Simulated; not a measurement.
# SnCoS3Cu2, PBEsol with spin-orbit coupling: a self-consistent calculation at fixed positions

Program: an electronic-structure code (development build), plane waves with its own PAW datasets. The cell is a crystal's, with a point defect. It was generated, and needn't be a real material.

## Input

Lengths are in Å, energies in eV and positions fractional. Keys for the starting density, mixing and convergence are left out.

```yaml
crystal:
  lattice:
    - [-0.086463, 5.393605, 0.227736]
    - [5.639685, -0.086463, 0.059831]
    - [2.716792, 2.425881, -5.094502]
  atoms:
    - { symbol: Sn, position: [0.490266, 0.503656, 0.01257] }
    - { symbol: Co, position: [0.010438, 0.037863, 0.984115] }
    - { symbol: S, position: [0.382761, 0.362554, 0.714282] }
    - { symbol: S, position: [0.855483, 0.924784, 0.722847] }
    - { symbol: S, position: [0.136368, 0.636301, 0.250238] }
    - { symbol: Cu, position: [0.725282, 0.211998, 0.508612] }
    - { symbol: Cu, position: [0.261992, 0.763319, 0.473231] }
kpoints:
  mp_grid: { grid: [4, 4, 4], shift: [0.5, 0.5, 0.0] }
magnetization:
  noncollinear: true
  spin_orbit: true
scf:
  occupations: { method: fermi_dirac }
hamiltonian:
  pseudopotentials: { kind: paw_fr }
  xc: pbesol
basis:
  ecutwfc: 420
```

## Result

- Free energy: -26875.8952 eV per cell, -3839.4136 eV per atom (its zero depends on the PAW datasets)
- Energy extrapolated to zero smearing: -26875.7459 eV per cell
- Valence electrons: 87
- k-points at the start of the run: 32
- Spin: spinor wavefunctions, with every site's spin moment under 0.01 μB

Electrons near each atom are the smooth valence density's integral over a sphere (radii in Å: Sn 1.40, Co 1.39, S 1.32, Cu 1.40). The spheres may overlap, only waves up to 11 Å⁻¹ are summed, and the values aren't ionic charges.

| Atom | Electrons |
|---|---|
| Sn 1 | 12.26 |
| Co 2 | 16.30 |
| S 3 | 5.38 |
| S 4 | 5.59 |
| S 5 | 5.48 |
| Cu 6 | 18.79 |
| Cu 7 | 18.47 |

Long-wave Fourier components of the smooth valence density, as its integral over the cell times exp(-iG·r), in electrons:

| h k l | d, Å | Re | Im |
|---|---|---|---|
| 0 0 1 | 5.223 | -9.54 | 3.10 |
| 0 1 0 | 5.011 | 7.14 | -0.88 |
| 1 0 0 | 4.957 | 2.40 | -4.64 |
| 0 1 1 | 4.911 | 6.83 | 3.23 |
| 1 0 1 | 4.621 | 0.64 | -2.43 |
| 1 -1 0 | 3.956 | -5.12 | 5.47 |
| 1 1 1 | 3.828 | -11.2 | -10.1 |
| 1 -1 -1 | 3.226 | 50.9 | -9.14 |
| 1 1 0 | 3.209 | 50.4 | 8.48 |
| 1 -1 1 | 3.085 | 47.7 | 11.5 |
| 1 0 -1 | 3.045 | 13.4 | -1.37 |
| 0 1 -1 | 2.995 | -6.79 | -6.99 |
| 1 1 2 | 2.979 | 49.8 | -2.99 |
| 0 1 2 | 2.931 | 3.35 | -0.56 |

A later search on this cell and these settings reached a state 76 meV per atom lower, so the state above isn't the ground state.
